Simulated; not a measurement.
# ErLi, PBE: a self-consistent calculation at fixed positions

Program: an electronic-structure code (development build), plane waves with its own PAW datasets. The cell is a known structure type with other elements put in, then strained and with its atoms displaced. It was generated, and needn't be a real material.

## Input

Lengths are in Å, energies in eV and positions fractional. Keys for the starting density, mixing and convergence are left out.

```yaml
crystal:
  lattice:
    - [0.068577, 2.678252, 2.677362]
    - [2.69806, 0.085945, 2.659994]
    - [2.711963, 2.674787, 0.072042]
  atoms:
    - { symbol: Er, position: [0.482052, 0.46759, 0.589524] }
    - { symbol: Li, position: [0.969538, 0.024682, 0.006743] }
kpoints:
  mp_grid: { grid: [6, 6, 6], shift: [0.5, 0.5, 0.0] }
magnetization:
  spin_polarized: false
scf:
  occupations: { method: fermi_dirac }
  lower_state_search: "off"
hamiltonian:
  pseudopotentials: { kind: paw }
  xc: pbe
basis:
  ecutwfc: 420
```

## Result

- Free energy: -12288.9453 eV per cell, -6144.4727 eV per atom (its zero depends on the PAW datasets)
- Energy extrapolated to zero smearing: -12288.6847 eV per cell
- Valence electrons: 25
- k-points at the start of the run: 108
- Spin: not polarised

Electrons near each atom are the smooth valence density's integral over a sphere (radii in Å: Er 1.40, Li 1.40). The spheres may overlap, only waves up to 11 Å⁻¹ are summed, and the values aren't ionic charges.

| Atom | Electrons |
|---|---|
| Er 1 | 20.18 |
| Li 2 | 3.15 |

Long-wave Fourier components of the smooth valence density, as its integral over the cell times exp(-iG·r), in electrons:

| h k l | d, Å | Re | Im |
|---|---|---|---|
| 1 1 1 | 3.142 | -12.6 | 3.63 |
| 1 0 0 | 3.036 | -12.8 | -1.30 |
| 0 0 1 | 3.030 | -10.6 | 7.73 |
| 0 1 0 | 3.009 | -12.5 | -3.22 |
| 0 1 1 | 2.669 | 14.2 | -5.03 |
| 1 0 1 | 2.631 | 13.5 | -5.53 |
| 1 1 0 | 2.631 | 14.2 | 4.20 |
| 1 1 2 | 1.903 | 8.14 | -7.15 |
| 1 2 1 | 1.893 | 11.1 | -0.63 |
| 2 1 1 | 1.893 | 11.0 | -1.04 |
| 1 0 -1 | 1.856 | 8.73 | 6.23 |
| 1 -1 0 | 1.846 | 10.7 | -0.39 |
| 0 1 -1 | 1.830 | 8.04 | 6.29 |
| 1 2 2 | 1.633 | -5.13 | 4.18 |

This state isn't known to be the ground state.
